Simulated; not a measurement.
# NBiCa3, r2SCAN: a self-consistent calculation at fixed positions

Program: an electronic-structure code (development build), plane waves with its own PAW datasets. The cell is strained, with displaced atoms. It was generated, and needn't be a real material.

## Input

Lengths are in Å, energies in eV and positions fractional. Keys for the starting density, mixing and convergence are left out.

```yaml
crystal:
  lattice:
    - [4.843633, 0.034192, 0.018619]
    - [0.034192, 4.869056, 0.017759]
    - [0.018619, 0.017759, 4.928204]
  atoms:
    - { symbol: "N", position: [0.510426, 0.512838, 0.509066] }
    - { symbol: Bi, position: [0.00102, 0.036723, 0.006952] }
    - { symbol: Ca, position: [0.983796, 0.50269, 0.519396] }
    - { symbol: Ca, position: [0.513504, 0.019826, 0.494449] }
    - { symbol: Ca, position: [0.514775, 0.444052, 0.998998] }
kpoints:
  mp_grid: { grid: [4, 4, 4], shift: [0.0, 0.5, 0.0] }
magnetization:
  spin_polarized: false
scf:
  occupations: { method: fermi_dirac, width: 0.0253 }
  lower_state_search: "off"
hamiltonian:
  pseudopotentials: { kind: paw }
  xc: r2scan
basis:
  ecutwfc: 500
```

## Result

- Free energy: -18266.5112 eV per cell, -3653.3022 eV per atom (its zero depends on the PAW datasets)
- Energy extrapolated to zero smearing: -18266.5112 eV per cell
- Valence electrons: 50
- k-points at the start of the run: 32
- Spin: not polarised

Electrons near each atom are the smooth valence density's integral over a sphere (radii in Å: N 1.02, Bi 1.40, Ca 1.40). The spheres may overlap, only waves up to 11 Å⁻¹ are summed, and the values aren't ionic charges.

| Atom | Electrons |
|---|---|
| N 1 | 4.78 |
| Bi 2 | 13.08 |
| Ca 3 | 8.56 |
| Ca 4 | 8.53 |
| Ca 5 | 8.54 |

Long-wave Fourier components of the smooth valence density, as the integral over the cell of the density times exp(-iG·r), in electrons:

| h k l | d, Å | Re | Im |
|---|---|---|---|
| 0 0 1 | 4.928 | -0.56 | 0.47 |
| 0 1 0 | 4.869 | -0.56 | -5.76 |
| 1 0 0 | 4.843 | -0.62 | 2.36 |
| 0 1 1 | 3.476 | 7.03 | -5.57 |
| 1 0 1 | 3.467 | 7.00 | -0.60 |
| 1 1 0 | 3.458 | 6.64 | -0.39 |
| 0 1 -1 | 3.451 | 7.24 | -2.27 |
| 1 0 -1 | 3.441 | 7.10 | -1.20 |
| 1 -1 0 | 3.410 | 6.07 | -1.55 |
| 1 1 1 | 2.845 | 19.7 | -1.09 |
| 1 1 -1 | 2.817 | 19.4 | 0.03 |
| 1 -1 1 | 2.804 | 19.2 | -0.41 |
| 1 -1 -1 | 2.804 | 18.9 | 0.68 |
| 0 0 2 | 2.464 | 22.8 | -1.62 |

This state isn't known to be the ground state.
